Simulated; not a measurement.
# Sn2Y2Au2, PBE: a self-consistent calculation at fixed positions

Program: an electronic-structure code (development build), plane waves with its own PAW datasets. The cell is strained, with displaced atoms. It was generated, and needn't be a real material.

## Input

Lengths are in Å, energies in eV and positions fractional. Keys for the starting density, mixing and convergence are left out.

```yaml
crystal:
  lattice:
    - [2.364394, 4.077106, 0.012112]
    - [-2.396962, 4.095909, -0.023724]
    - [0.056995, -0.010663, 7.480425]
  atoms:
    - { symbol: Sn, position: [0.623665, 0.699601, 0.458878] }
    - { symbol: Sn, position: [0.358677, 0.335935, 0.973921] }
    - { symbol: "Y", position: [0.069477, 0.955051, 0.271469] }
    - { symbol: "Y", position: [0.956903, 0.041962, 0.771596] }
    - { symbol: Au, position: [0.651781, 0.638941, 0.07753] }
    - { symbol: Au, position: [0.364814, 0.334338, 0.588447] }
kpoints:
  mp_grid: { grid: [5, 4, 3], shift: [0.0, 0.0, 0.0] }
magnetization:
  spin_polarized: false
scf:
  occupations: { method: fermi_dirac }
  lower_state_search: "off"
hamiltonian:
  pseudopotentials: { kind: paw }
  xc: pbe
basis:
  ecutwfc: 420
```

## Result

- Free energy: -46048.0110 eV per cell, -7674.6685 eV per atom (its zero depends on the PAW datasets)
- Energy extrapolated to zero smearing: -46047.9937 eV per cell
- Valence electrons: 88
- k-points at the start of the run: 31
- Spin: not polarised

Electrons near each atom are the smooth valence density's integral over a sphere (radii in Å: Sn 1.40, Y 1.40, Au 1.40). The spheres may overlap, only waves up to 11 Å⁻¹ are summed, and the values aren't ionic charges.

| Atom | Electrons |
|---|---|
| Sn 1 | 12.43 |
| Sn 2 | 12.43 |
| Y 3 | 8.93 |
| Y 4 | 8.86 |
| Au 5 | 17.97 |
| Au 6 | 17.92 |

Long-wave Fourier components of the smooth valence density, as the integral over the cell of the density times exp(-iG·r), in electrons:

| h k l | d, Å | Re | Im |
|---|---|---|---|
| 0 0 1 | 7.480 | 0.84 | -0.13 |
| 0 1 0 | 4.128 | -11.6 | -0.32 |
| 1 0 0 | 4.100 | -18.6 | -0.92 |
| 1 1 0 | 4.086 | -2.31 | -0.85 |
| 0 0 2 | 3.740 | 18.9 | -12.4 |
| 0 1 -1 | 3.636 | -22.0 | 1.47 |
| 1 0 1 | 3.613 | 10.4 | 5.39 |
| 0 1 1 | 3.592 | 14.2 | 2.33 |
| 1 1 -1 | 3.590 | 18.9 | -5.31 |
| 1 1 1 | 3.582 | -16.0 | -5.40 |
| 1 0 -1 | 3.578 | -7.63 | 5.24 |
| 0 1 -2 | 2.792 | -18.0 | -10.2 |
| 1 0 2 | 2.779 | -24.9 | 10.8 |
| 1 1 -2 | 2.763 | -19.2 | -5.08 |

This state isn't known to be the ground state.
